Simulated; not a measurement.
# Te4Ag2Sb2, PBE: a self-consistent calculation at fixed positions

Program: an electronic-structure code (development build), plane waves with its own PAW datasets. The cell is strained, with displaced atoms. It was generated, and needn't be a real material.

## Input

Lengths are in Å, energies in eV and positions fractional. Keys for the starting density, mixing and convergence are left out.

```yaml
crystal:
  lattice:
    - [6.710295, 3.86115, 0.063917]
    - [-2.18229, 3.766796, -0.010435]
    - [2.297475, 1.302423, 7.174718]
  atoms:
    - { symbol: Te, position: [0.268815, 0.492383, 0.723691] }
    - { symbol: Te, position: [0.733199, 0.013395, 0.766814] }
    - { symbol: Te, position: [0.254279, 0.044117, 0.222858] }
    - { symbol: Te, position: [0.731523, 0.489724, 0.299356] }
    - { symbol: Ag, position: [0.991998, 0.508918, 0.501727] }
    - { symbol: Ag, position: [0.518015, 0.964875, 0.479513] }
    - { symbol: Sb, position: [0.006373, 0.016653, 0.008685] }
    - { symbol: Sb, position: [0.503428, 0.484437, 0.996159] }
kpoints:
  mp_grid: { grid: [3, 4, 3], shift: [0.5, 0.5, 0.0] }
magnetization:
  spin_polarized: false
scf:
  occupations: { method: fermi_dirac }
  lower_state_search: "off"
hamiltonian:
  pseudopotentials: { kind: paw }
  xc: pbe
basis:
  ecutwfc: 420
```

## Result

- Free energy: -56070.0681 eV per cell, -7008.7585 eV per atom (its zero depends on the PAW datasets)
- Energy extrapolated to zero smearing: -56070.0397 eV per cell
- Valence electrons: 132
- k-points at the start of the run: 18
- Spin: not polarised

Electrons near each atom are the smooth valence density's integral over a sphere (radii in Å: Te 1.40, Ag 1.40, Sb 1.40). The spheres may overlap, only waves up to 11 Å⁻¹ are summed, and the values aren't ionic charges.

| Atom | Electrons |
|---|---|
| Te 1 | 13.99 |
| Te 2 | 14.07 |
| Te 3 | 14.09 |
| Te 4 | 14.05 |
| Ag 5 | 17.86 |
| Ag 6 | 17.97 |
| Sb 7 | 12.84 |
| Sb 8 | 12.94 |

Long-wave Fourier components of the smooth valence density, as the integral over the cell of the density times exp(-iG·r), in electrons:

| h k l | d, Å | Re | Im |
|---|---|---|---|
| 1 0 0 | 7.243 | -5.17 | 2.57 |
| 0 0 1 | 7.153 | -11.1 | -1.84 |
| 1 0 1 | 6.328 | -0.20 | -5.68 |
| 1 0 -1 | 4.375 | 0.62 | -5.44 |
| 0 1 0 | 4.353 | -0.80 | -3.70 |
| 2 0 1 | 3.820 | -8.31 | -1.47 |
| 1 0 2 | 3.780 | -12.3 | -2.80 |
| 1 -1 0 | 3.733 | -4.43 | 2.70 |
| 1 1 0 | 3.729 | -9.09 | -1.53 |
| 0 1 -1 | 3.727 | 10.4 | -3.62 |
| 0 1 1 | 3.711 | 6.70 | -8.88 |
| 2 0 0 | 3.622 | 5.57 | -4.66 |
| 1 -1 1 | 3.595 | 6.15 | -4.95 |
| 1 1 1 | 3.578 | 4.84 | 4.82 |

This state isn't known to be the ground state.
